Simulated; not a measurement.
# C5N2H14, PBE: a self-consistent calculation at fixed positions

Program: an electronic-structure code (development build), plane waves with its own PAW datasets. The system is an isolated atom, molecule or cluster in a periodic box.

## Input

Lengths are in Å, energies in eV and positions fractional. Keys for the starting density, mixing and convergence are left out.

```yaml
crystal:
  lattice:
    - [16.753104, 0.0, 0.0]
    - [0.0, 15.073114, 0.0]
    - [0.0, 0.0, 15.061262]
  atoms:
    - { symbol: C, position: [0.629443475, 0.581750443, 0.461211345] }
    - { symbol: C, position: [0.583069336, 0.573574879, 0.55339021] }
    - { symbol: "N", position: [0.579446177, 0.47333202, 0.579253317] }
    - { symbol: C, position: [0.518958784, 0.442400492, 0.51690355] }
    - { symbol: "N", position: [0.436089915, 0.474190539, 0.54348559] }
    - { symbol: C, position: [0.374242438, 0.424581306, 0.494873607] }
    - { symbol: C, position: [0.380815786, 0.467889677, 0.401619148] }
    - { symbol: H, position: [0.584154342, 0.573672335, 0.398554059] }
    - { symbol: H, position: [0.651671231, 0.642524613, 0.441860707] }
    - { symbol: H, position: [0.678371996, 0.529441712, 0.464459474] }
    - { symbol: H, position: [0.525437732, 0.60365117, 0.541577446] }
    - { symbol: H, position: [0.617962298, 0.61591531, 0.596598834] }
    - { symbol: H, position: [0.55737317, 0.487705374, 0.642243312] }
    - { symbol: H, position: [0.514539563, 0.371078438, 0.530666285] }
    - { symbol: H, position: [0.533149627, 0.458421445, 0.460802118] }
    - { symbol: H, position: [0.428743685, 0.451817527, 0.608289154] }
    - { symbol: H, position: [0.382640654, 0.357475387, 0.488558563] }
    - { symbol: H, position: [0.321628004, 0.431377922, 0.522755767] }
    - { symbol: H, position: [0.401205701, 0.539881171, 0.406409497] }
    - { symbol: H, position: [0.32976093, 0.443069444, 0.357756688] }
    - { symbol: H, position: [0.431666331, 0.429718553, 0.359970876] }
kpoints:
  mp_grid: { grid: [1, 1, 1], shift: [0.0, 0.0, 0.0] }
magnetization:
  spin_polarized: false
scf:
  occupations: { method: fixed }
  lower_state_search: "off"
hamiltonian:
  pseudopotentials: { kind: paw }
  xc: pbe
basis:
  ecutwfc: 420
```

## Result

- Free energy: -2244.7374 eV per cell, -106.8923 eV per atom (its zero depends on the PAW datasets)
- Valence electrons: 44
- k-points at the start of the run: 1
- Spin: not polarised

Electrons near each atom are the smooth valence density's integral over a sphere (radii in Å: C 1.06, N 1.02, H 0.66). The spheres may overlap, only waves up to 11 Å⁻¹ are summed, and the values aren't ionic charges.

| Atom | Electrons |
|---|---|
| C 1 | 4.45 |
| C 2 | 4.53 |
| N 3 | 5.35 |
| C 4 | 4.93 |
| N 5 | 5.40 |
| C 6 | 4.89 |
| C 7 | 4.38 |
| H 8 | 0.75 |
| H 9 | 0.95 |
| H 10 | 0.82 |
| H 11 | 0.90 |
| H 12 | 0.89 |
| H 13 | 0.93 |
| H 14 | 0.89 |
| H 15 | 1.15 |
| H 16 | 0.94 |
| H 17 | 0.98 |
| H 18 | 1.04 |
| H 19 | 0.81 |
| H 20 | 0.81 |
| H 21 | 0.76 |

Long-wave Fourier components of the smooth valence density, as its integral over the cell times exp(-iG·r), in electrons:

| h k l | d, Å | Re | Im |
|---|---|---|---|
| 1 0 0 | 16.753 | -35.1 | 0.14 |
| 0 1 0 | 15.073 | -39.4 | -2.27 |
| 0 0 1 | 15.061 | -39.3 | 1.01 |
| 1 1 0 | 11.205 | 25.2 | 2.44 |
| 1 -1 0 | 11.205 | 37.9 | -1.92 |
| 1 0 1 | 11.200 | 28.4 | -2.39 |
| 1 0 -1 | 11.200 | 34.5 | 1.51 |
| 0 1 1 | 10.654 | 35.1 | 1.00 |
| 0 1 -1 | 10.654 | 35.1 | 3.06 |
| 1 1 1 | 8.990 | -19.5 | 0.83 |
| 1 1 -1 | 8.990 | -25.3 | -4.64 |
| 1 -1 1 | 8.990 | -30.9 | 3.07 |
| 1 -1 -1 | 8.990 | -36.9 | 1.06 |
| 2 0 0 | 8.377 | 14.8 | -1.02 |

This state isn't known to be the ground state.
